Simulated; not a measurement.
# Ru2Lu2, PBE with spin-orbit coupling: a self-consistent calculation at fixed positions

Program: an electronic-structure code (development build), plane waves with its own PAW datasets. The cell is strained, with displaced atoms. It was generated, and needn't be a real material.

## Input

Lengths are in Å, energies in eV and positions fractional. Keys for the starting density, mixing and convergence are left out.

```yaml
crystal:
  lattice:
    - [3.203201, -0.000565, -3.187244]
    - [0.012402, 3.210875, 0.012967]
    - [3.24004, 0.02537, 3.224083]
  atoms:
    - { symbol: Ru, position: [0.011393, 0.503715, 0.496672], spin: 2, spin_axis: [0.70884, 0.00555, 0.70535] }
    - { symbol: Ru, position: [0.497269, 0.501591, 0.0038], spin: 2, spin_axis: [0.70884, 0.00555, 0.70535] }
    - { symbol: Lu, position: [0.006458, 0.012043, 0.002182] }
    - { symbol: Lu, position: [0.4933, 0.002977, 0.515923] }
kpoints:
  mp_grid: { grid: [4, 6, 4], shift: [0.0, 0.5, 0.0] }
magnetization:
  noncollinear: true
  spin_orbit: true
scf:
  occupations: { method: fermi_dirac }
hamiltonian:
  pseudopotentials: { kind: paw_fr }
  xc: pbe
basis:
  ecutwfc: 420
```

## Result

- Free energy: -41260.7490 eV per cell, -10315.1873 eV per atom (its zero depends on the PAW datasets)
- Energy extrapolated to zero smearing: -41260.6963 eV per cell
- Valence electrons: 82
- k-points at the start of the run: 96
- Spin: spinor wavefunctions, with every site's spin moment under 0.01 μB

Electrons near each atom are the smooth valence density's integral over a sphere (radii in Å: Ru 1.40, Lu 1.40). The spheres may overlap, only waves up to 11 Å⁻¹ are summed, and the values aren't ionic charges.

| Atom | Electrons |
|---|---|
| Ru 1 | 15.35 |
| Ru 2 | 15.35 |
| Lu 3 | 23.37 |
| Lu 4 | 23.38 |

Long-wave Fourier components of the smooth valence density, as the integral over the cell of the density times exp(-iG·r), in electrons:

| h k l | d, Å | Re | Im |
|---|---|---|---|
| 0 0 1 | 4.571 | 0.10 | 1.23 |
| 1 0 0 | 4.519 | -0.03 | -2.86 |
| 1 0 1 | 3.221 | 15.2 | -1.43 |
| 0 1 0 | 3.211 | 15.2 | -1.35 |
| 1 0 -1 | 3.205 | 15.1 | 2.60 |
| 0 1 1 | 2.641 | 0.05 | 0.73 |
| 1 -1 0 | 2.618 | 0.03 | 0.24 |
| 1 1 0 | 2.617 | -0.06 | -1.33 |
| 0 1 -1 | 2.614 | 0.01 | -2.74 |
| 0 0 2 | 2.285 | 42.3 | -3.24 |
| 1 1 1 | 2.283 | 42.3 | -3.56 |
| 1 -1 -1 | 2.278 | 42.2 | 2.82 |
| 1 -1 1 | 2.265 | 42.2 | -0.42 |
| 1 1 -1 | 2.259 | 41.8 | -0.30 |

This state isn't known to be the ground state.
